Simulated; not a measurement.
# CaAsH3, a composed functional: a self-consistent calculation at fixed positions

Program: an electronic-structure code (development build), plane waves with its own PAW datasets. The cell is a known structure type with other elements put in, at an estimated volume. It was generated, and needn't be a real material.

## Input

Lengths are in Å, energies in eV and positions fractional. Keys for the starting density, mixing and convergence are left out.

```yaml
crystal:
  lattice:
    - [3.919941, 0.0, 0.0]
    - [0.0, 3.919941, 0.0]
    - [0.0, 0.0, 3.919941]
  atoms:
    - { symbol: Ca, position: [0.0, 0.0, 0.0] }
    - { symbol: As, position: [0.5, 0.5, 0.5] }
    - { symbol: H, position: [0.0, 0.5, 0.5] }
    - { symbol: H, position: [0.5, 0.0, 0.5] }
    - { symbol: H, position: [0.5, 0.5, 0.0] }
kpoints:
  mp_grid: { grid: [3, 3, 3], shift: [0, 0, 0] }
magnetization:
  spin_polarized: false
scf:
  occupations: { method: fermi_dirac, width: 0.0114 }
hamiltonian:
  pseudopotentials: { kind: paw }
  xc:
    exchange: pbe
    correlation: pbe
    exx: { coeff: 0.209, omega: 0.22 }
basis:
  ecutwfc: 420
```

## Result

The hybrid ran on the mesh above. Its free energy and density were then corrected to a 5×5×5 mesh, by adding the change that a PBE run showed between the two meshes.

- Free energy: -6720.9377 eV per cell, -1344.1875 eV per atom (its zero depends on the PAW datasets)
- Valence electrons: 28
- k-points at the start of the run: 4
- Spin: not polarised

Electrons near each atom are the smooth valence density's integral over a sphere (radii in Å: Ca 1.40, As 1.40, H 0.66). The spheres may overlap, only waves up to 11 Å⁻¹ are summed, and the values aren't ionic charges.

| Atom | Electrons |
|---|---|
| Ca 1 | 8.35 |
| As 2 | 14.17 |
| H 3 | 0.61 |
| H 4 | 0.61 |
| H 5 | 0.61 |

Long-wave Fourier components of the smooth valence density, as its integral over the cell times exp(-iG·r), in electrons:

| h k l | d, Å | Re | Im |
|---|---|---|---|
| 0 0 1 | 3.920 | -5.76 | 0.00 |
| 0 1 0 | 3.920 | -5.76 | 0.00 |
| 1 0 0 | 3.920 | -5.76 | 0.00 |
| 0 1 1 | 2.772 | 14.1 | 0.00 |
| 0 1 -1 | 2.772 | 14.1 | 0.00 |
| 1 0 1 | 2.772 | 14.1 | 0.00 |
| 1 0 -1 | 2.772 | 14.1 | 0.00 |
| 1 1 0 | 2.772 | 14.1 | 0.00 |
| 1 -1 0 | 2.772 | 14.1 | 0.00 |
| 1 1 1 | 2.263 | -2.26 | 0.00 |
| 1 1 -1 | 2.263 | -2.26 | 0.00 |
| 1 -1 1 | 2.263 | -2.26 | 0.00 |
| 1 -1 -1 | 2.263 | -2.26 | 0.00 |
| 0 0 2 | 1.960 | 11.7 | 0.00 |

This state isn't known to be the ground state.
